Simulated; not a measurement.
# Rh4Ge4Sm2, a composed functional: a self-consistent calculation at fixed positions

Program: an electronic-structure code (development build), plane waves with its own PAW datasets. The cell is a slab in vacuum. It was generated, and needn't be a real material.

## Input

Lengths are in Å, energies in eV and positions fractional. Keys for the starting density, mixing and convergence are left out.

```yaml
crystal:
  lattice:
    - [8.635189, 0.0, 0.0]
    - [-2.26044, -5.419842, 0.0]
    - [0.0, 0.0, 14.540488]
  atoms:
    - { symbol: Rh, position: [0.424591, 0.839151, 0.031395], spin: 1.0 }
    - { symbol: Rh, position: [0.1473, 0.211428, 0.162691], spin: 1.0 }
    - { symbol: Rh, position: [0.436847, 0.352981, 0.032519], spin: 1.0 }
    - { symbol: Rh, position: [0.148435, 0.66606, 0.169318], spin: 1.0 }
    - { symbol: Ge, position: [0.183258, 0.454193, 0.032728] }
    - { symbol: Ge, position: [0.904722, 0.81426, 0.158346] }
    - { symbol: Ge, position: [0.661985, 0.696386, 0.034314] }
    - { symbol: Ge, position: [0.398382, 0.057019, 0.167775] }
    - { symbol: Sm, position: [0.796379, 0.288824, 0.101872], spin: 5.0 }
    - { symbol: Sm, position: [0.509398, 0.629206, 0.235296], spin: 5.0 }
kpoints:
  mp_grid: { grid: [3, 4, 1], shift: [0.5, 0.0, 0.0] }
magnetization:
  spin_polarized: true
scf:
  occupations: { method: gaussian, width: 0.2041 }
hamiltonian:
  pseudopotentials: { kind: paw }
  xc: { exchange: { rpw86: 0.3, rpbe: 0.7 }, correlation: pbe }
basis:
  ecutwfc: 420
```

## Result

- Free energy: -59460.4853 eV per cell, -5946.0485 eV per atom (its zero depends on the PAW datasets)
- Energy extrapolated to zero smearing: -59460.2874 eV per cell
- Valence electrons: 156
- k-points at the start of the run: 7
- Spin: collinear
- Total spin moment of the cell: about 11.7 μB

Electrons near each atom are the smooth valence density's integral over a sphere (radii in Å: Rh 1.40, Ge 1.40, Sm 1.40). The spheres may overlap, only waves up to 11 Å⁻¹ are summed, and the values aren't ionic charges. The spin moments are the program's own, from other spheres that don't overlap.

| Atom | Electrons | Spin moment, μB |
|---|---|---|
| Rh 1 | 16.23 | -0.03 |
| Rh 2 | 16.26 | -0.02 |
| Rh 3 | 16.36 | -0.03 |
| Rh 4 | 16.25 | -0.02 |
| Ge 5 | 13.27 | -0.01 |
| Ge 6 | 12.94 | 0.01 |
| Ge 7 | 13.21 | 0.00 |
| Ge 8 | 13.11 | -0.01 |
| Sm 9 | 13.68 | 5.62 |
| Sm 10 | 13.70 | 5.76 |

Long-wave Fourier components of the smooth valence density, as its integral over the cell times exp(-iG·r), in electrons:

| h k l | d, Å | Re | Im |
|---|---|---|---|
| 0 0 1 | 14.540 | 104 | -89.1 |
| 1 0 0 | 7.970 | -21.0 | -25.6 |
| 0 0 2 | 7.270 | 15.2 | -89.2 |
| 1 0 1 | 6.989 | -33.3 | -14.0 |
| 1 0 -1 | 6.989 | -1.18 | -16.5 |
| 1 -1 0 | 5.593 | 9.56 | 11.4 |
| 0 1 0 | 5.420 | -16.1 | 11.0 |
| 1 0 2 | 5.371 | -33.1 | -2.72 |
| 1 0 -2 | 5.371 | -6.48 | 8.97 |
| 1 -1 1 | 5.220 | 4.17 | 3.89 |
| 1 -1 -1 | 5.220 | 2.36 | 14.8 |
| 0 1 1 | 5.079 | -4.96 | 5.77 |
| 0 1 -1 | 5.079 | -21.0 | -0.82 |
| 0 0 3 | 4.847 | -17.2 | -31.7 |

This state isn't known to be the ground state. An open f shell has many self-consistent states, and a run often ends in a higher one.
